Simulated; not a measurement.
# Tm2Zn4, HSE06: a self-consistent calculation at fixed positions

Program: an electronic-structure code (development build), plane waves with its own PAW datasets. The cell is a known structure type with other elements put in, at an estimated volume. It was generated, and needn't be a real material.

## Input

Lengths are in Å, energies in eV and positions fractional. Keys for the starting density, mixing and convergence are left out.

```yaml
crystal:
  lattice:
    - [0.0, 3.70412, 3.70412]
    - [3.70412, 0.0, 3.70412]
    - [3.70412, 3.70412, 0.0]
  atoms:
    - { symbol: Tm, position: [0.0, 0.0, 0.0] }
    - { symbol: Tm, position: [0.25, 0.25, 0.25] }
    - { symbol: Zn, position: [0.625, 0.625, 0.625] }
    - { symbol: Zn, position: [0.125, 0.625, 0.625] }
    - { symbol: Zn, position: [0.625, 0.625, 0.125] }
    - { symbol: Zn, position: [0.625, 0.125, 0.625] }
kpoints:
  mp_grid: { grid: [3, 3, 3], shift: [0, 0, 0] }
magnetization:
  spin_polarized: false
scf:
  occupations: { method: fermi_dirac }
hamiltonian:
  pseudopotentials: { kind: paw }
  xc: hse06
basis:
  ecutwfc: 420
```

## Result

The hybrid ran on the mesh above. Its free energy and density were then corrected to a 4×4×4 mesh, by adding the change that a PBE run showed between the two meshes.

- Free energy: -39094.5240 eV per cell, -6515.7540 eV per atom (its zero depends on the PAW datasets)
- Valence electrons: 94
- Spin: not polarised

Electrons near each atom are the smooth valence density's integral over a sphere (radii in Å: Tm 1.40, Zn 1.40). The spheres may overlap, only waves up to 11 Å⁻¹ are summed, and the values aren't ionic charges.

| Atom | Electrons |
|---|---|
| Tm 1 | 20.98 |
| Tm 2 | 20.98 |
| Zn 3 | 11.51 |
| Zn 4 | 11.51 |
| Zn 5 | 11.51 |
| Zn 6 | 11.51 |

Long-wave Fourier components of the smooth valence density, as its integral over the cell times exp(-iG·r), in electrons:

| h k l | d, Å | Re | Im |
|---|---|---|---|
| 0 1 0 | 4.277 | 4.51 | -4.51 |
| 1 0 0 | 4.277 | 4.51 | -4.51 |
| 1 1 1 | 4.277 | 4.51 | 4.51 |
| 0 0 1 | 4.277 | 4.51 | -4.51 |
| 1 -1 0 | 2.619 | 28.7 | 0.00 |
| 0 1 -1 | 2.619 | 28.7 | 0.00 |
| 1 0 -1 | 2.619 | 28.7 | 0.00 |
| 1 2 1 | 2.619 | 28.7 | 0.00 |
| 2 1 1 | 2.619 | 28.7 | 0.00 |
| 1 1 2 | 2.619 | 28.7 | 0.00 |
| 0 2 1 | 2.234 | 22.7 | 22.7 |
| 2 0 1 | 2.234 | 22.7 | 22.7 |
| 1 1 -1 | 2.234 | 22.7 | -22.7 |
| 1 2 0 | 2.234 | 22.7 | 22.7 |

This state isn't known to be the ground state.
